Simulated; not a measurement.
# Sc3GeB, a composed functional: a self-consistent calculation at fixed positions

Program: an electronic-structure code (development build), plane waves with its own PAW datasets. The cell is a known structure type with other elements put in, at an estimated volume, with no exact symmetry. It was generated, and needn't be a real material.

## Input

Lengths are in Å, energies in eV and positions fractional. Keys for the starting density, mixing and convergence are left out.

```yaml
crystal:
  lattice:
    - [4.49909621, -0.09022935, 0.02413631]
    - [-0.09022935, 4.38213421, -0.09041839]
    - [0.02413631, -0.09041839, 4.46156693]
  atoms:
    - { symbol: Sc, position: [0.991228, 0.478334, 0.474196] }
    - { symbol: Sc, position: [0.515216, 0.008825, 0.48514] }
    - { symbol: Sc, position: [0.477067, 0.504471, 0.037824] }
    - { symbol: Ge, position: [0.007293, 0.965437, 0.987154] }
    - { symbol: B, position: [0.505132, 0.522325, 0.505532] }
kpoints:
  mp_grid: { grid: [4, 4, 4], shift: [0.0, 0.0, 0.0] }
magnetization:
  spin_polarized: false
scf:
  occupations: { method: tetrahedron }
  lower_state_search: "off"
hamiltonian:
  pseudopotentials: { kind: paw }
  xc: { exchange: { b88: 0.49, pbe: 0.51 }, correlation: pbe }
basis:
  ecutwfc: 420
```

## Result

- Free energy: -10872.9621 eV per cell, -2174.5924 eV per atom (its zero depends on the PAW datasets)
- Valence electrons: 50
- k-points at the start of the run: 36
- Spin: not polarised

Electrons near each atom are the smooth valence density's integral over a sphere (radii in Å: Sc 1.40, Ge 1.40, B 1.15). The spheres may overlap, only waves up to 11 Å⁻¹ are summed, and the values aren't ionic charges.

| Atom | Electrons |
|---|---|
| Sc 1 | 9.79 |
| Sc 2 | 9.85 |
| Sc 3 | 9.83 |
| Ge 4 | 12.88 |
| B 5 | 3.20 |

Long-wave Fourier components of the smooth valence density, as its integral over the cell times exp(-iG·r), in electrons:

| h k l | d, Å | Re | Im |
|---|---|---|---|
| 1 0 0 | 4.496 | 1.10 | -0.40 |
| 0 0 1 | 4.459 | 0.88 | -3.08 |
| 0 1 0 | 4.377 | 0.84 | 1.51 |
| 1 -1 0 | 3.201 | 4.78 | -0.51 |
| 0 1 -1 | 3.189 | 5.29 | 0.57 |
| 1 0 1 | 3.181 | 5.36 | -0.55 |
| 1 0 -1 | 3.151 | 5.47 | -4.29 |
| 1 1 0 | 3.075 | 5.06 | 1.88 |
| 0 1 1 | 3.062 | 4.53 | 5.96 |
| 1 -1 1 | 2.647 | 24.5 | -1.34 |
| 1 1 -1 | 2.558 | 23.5 | 1.71 |
| 1 -1 -1 | 2.557 | 22.8 | -2.92 |
| 1 1 1 | 2.506 | 23.0 | 3.23 |
| 2 0 0 | 2.248 | 22.6 | 0.15 |

This state isn't known to be the ground state.
